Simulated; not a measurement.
# O6NbLaBa2, PBE: a self-consistent calculation at fixed positions

Program: an electronic-structure code (development build), plane waves with its own PAW datasets. The cell is strained, with displaced atoms. It was generated, and needn't be a real material.

## Input

Lengths are in Å, energies in eV and positions fractional. Keys for the starting density, mixing and convergence are left out.

```yaml
crystal:
  lattice:
    - [2.934359, 2.963669, 4.157789]
    - [2.918305, -3.077845, 4.249991]
    - [3.145639, 3.094039, -4.364045]
  atoms:
    - { symbol: O, position: [0.247549, 0.595804, 0.320151] }
    - { symbol: O, position: [0.759718, 0.395395, 0.684735] }
    - { symbol: Nb, position: [0.506796, 0.502195, 0.982392] }
    - { symbol: La, position: [0.982682, 0.526785, 0.52479] }
    - { symbol: Ba, position: [0.737792, 0.998838, 0.249764] }
    - { symbol: Ba, position: [0.235365, 0.019038, 0.760055] }
    - { symbol: O, position: [0.317316, 0.943857, 0.182591] }
    - { symbol: O, position: [0.200774, 0.543367, 0.79491] }
    - { symbol: O, position: [0.740166, 0.03116, 0.816468] }
    - { symbol: O, position: [0.760977, 0.468308, 0.172723] }
kpoints:
  mp_grid: { grid: [4, 4, 4], shift: [0.0, 0.5, 0.5] }
magnetization:
  spin_polarized: false
scf:
  occupations: { method: fermi_dirac }
  lower_state_search: "off"
hamiltonian:
  pseudopotentials: { kind: paw }
  xc: pbe
basis:
  ecutwfc: 420
```

## Result

- Free energy: -26119.7975 eV per cell, -2611.9797 eV per atom (its zero depends on the PAW datasets)
- Energy extrapolated to zero smearing: -26119.7975 eV per cell
- Valence electrons: 80
- k-points at the start of the run: 32
- Spin: not polarised

Electrons near each atom are the smooth valence density's integral over a sphere (radii in Å: O 0.95, Nb 1.40, La 1.40, Ba 1.40). The spheres may overlap, only waves up to 11 Å⁻¹ are summed, and the values aren't ionic charges.

| Atom | Electrons |
|---|---|
| O 1 | 5.65 |
| O 2 | 5.75 |
| Nb 3 | 11.99 |
| La 4 | 8.66 |
| Ba 5 | 7.40 |
| Ba 6 | 7.40 |
| O 7 | 5.73 |
| O 8 | 5.73 |
| O 9 | 5.74 |
| O 10 | 5.73 |

Long-wave Fourier components of the smooth valence density, as its integral over the cell times exp(-iG·r), in electrons:

| h k l | d, Å | Re | Im |
|---|---|---|---|
| 0 0 1 | 5.041 | 6.92 | 2.65 |
| 0 1 -1 | 4.998 | -4.96 | 1.29 |
| 1 0 0 | 4.857 | -2.40 | 1.88 |
| 1 1 0 | 4.838 | 8.74 | -0.01 |
| 1 0 1 | 4.287 | -14.2 | 4.91 |
| 0 1 0 | 4.268 | -12.9 | 1.57 |
| 1 1 -1 | 4.257 | 13.3 | -2.97 |
| 0 1 -2 | 3.103 | -9.25 | -1.02 |
| 1 1 1 | 3.030 | 6.13 | -1.36 |
| 1 0 -1 | 3.028 | -10.0 | -2.39 |
| 1 -1 1 | 3.020 | 8.90 | 1.20 |
| 1 2 -1 | 3.000 | -11.1 | 2.08 |
| 2 1 0 | 2.944 | -9.13 | 3.84 |
| 1 0 2 | 2.625 | 3.60 | 0.28 |

This state isn't known to be the ground state.
